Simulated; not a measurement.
# IrPd3Si, a composed functional: a self-consistent calculation at fixed positions

Program: an electronic-structure code (development build), plane waves with its own PAW datasets. The cell is a known structure type with other elements put in, at an estimated volume. It was generated, and needn't be a real material.

## Input

Lengths are in Å, energies in eV and positions fractional. Keys for the starting density, mixing and convergence are left out.

```yaml
crystal:
  lattice:
    - [3.983159, 0.0, 0.0]
    - [0.0, 3.983159, 0.0]
    - [0.0, 0.0, 3.983159]
  atoms:
    - { symbol: Ir, position: [0.0, 0.0, 0.0] }
    - { symbol: Pd, position: [0.0, 0.5, 0.5] }
    - { symbol: Pd, position: [0.5, 0.0, 0.5] }
    - { symbol: Pd, position: [0.5, 0.5, 0.0] }
    - { symbol: Si, position: [0.5, 0.5, 0.5] }
kpoints:
  mp_grid: { grid: [3, 3, 3], shift: [0, 0, 0] }
magnetization:
  spin_polarized: false
scf:
  occupations: { method: fermi_dirac, width: 0.0123 }
hamiltonian:
  pseudopotentials: { kind: paw }
  xc:
    exchange: pbe
    correlation: pbe
    exx: { coeff: 0.19, omega: 0.187 }
basis:
  ecutwfc: 420
```

## Result

The hybrid ran on the mesh above. Its free energy and density were then corrected to a 5×5×5 mesh, by adding the change that a PBE run showed between the two meshes.

- Free energy: -33490.0578 eV per cell, -6698.0116 eV per atom (its zero depends on the PAW datasets)
- Valence electrons: 75
- k-points at the start of the run: 4
- Spin: not polarised

Electrons near each atom are the smooth valence density's integral over a sphere (radii in Å: Ir 1.40, Pd 1.40, Si 1.40). The spheres may overlap, only waves up to 11 Å⁻¹ are summed, and the values aren't ionic charges.

| Atom | Electrons |
|---|---|
| Ir 1 | 15.87 |
| Pd 2 | 18.20 |
| Pd 3 | 18.20 |
| Pd 4 | 18.20 |
| Si 5 | 7.98 |

Long-wave Fourier components of the smooth valence density, as its integral over the cell times exp(-iG·r), in electrons:

| h k l | d, Å | Re | Im |
|---|---|---|---|
| 0 0 1 | 3.983 | -3.41 | 0.00 |
| 0 1 0 | 3.983 | -3.41 | 0.00 |
| 1 0 0 | 3.983 | -3.41 | 0.00 |
| 0 1 1 | 2.817 | -0.84 | 0.00 |
| 0 1 -1 | 2.817 | -0.84 | 0.00 |
| 1 0 1 | 2.817 | -0.84 | 0.00 |
| 1 0 -1 | 2.817 | -0.84 | 0.00 |
| 1 1 0 | 2.817 | -0.84 | 0.00 |
| 1 -1 0 | 2.817 | -0.84 | 0.00 |
| 1 1 1 | 2.300 | 33.6 | 0.00 |
| 1 1 -1 | 2.300 | 33.6 | 0.00 |
| 1 -1 1 | 2.300 | 33.6 | 0.00 |
| 1 -1 -1 | 2.300 | 33.6 | 0.00 |
| 0 0 2 | 1.992 | 27.8 | 0.00 |

This state isn't known to be the ground state.
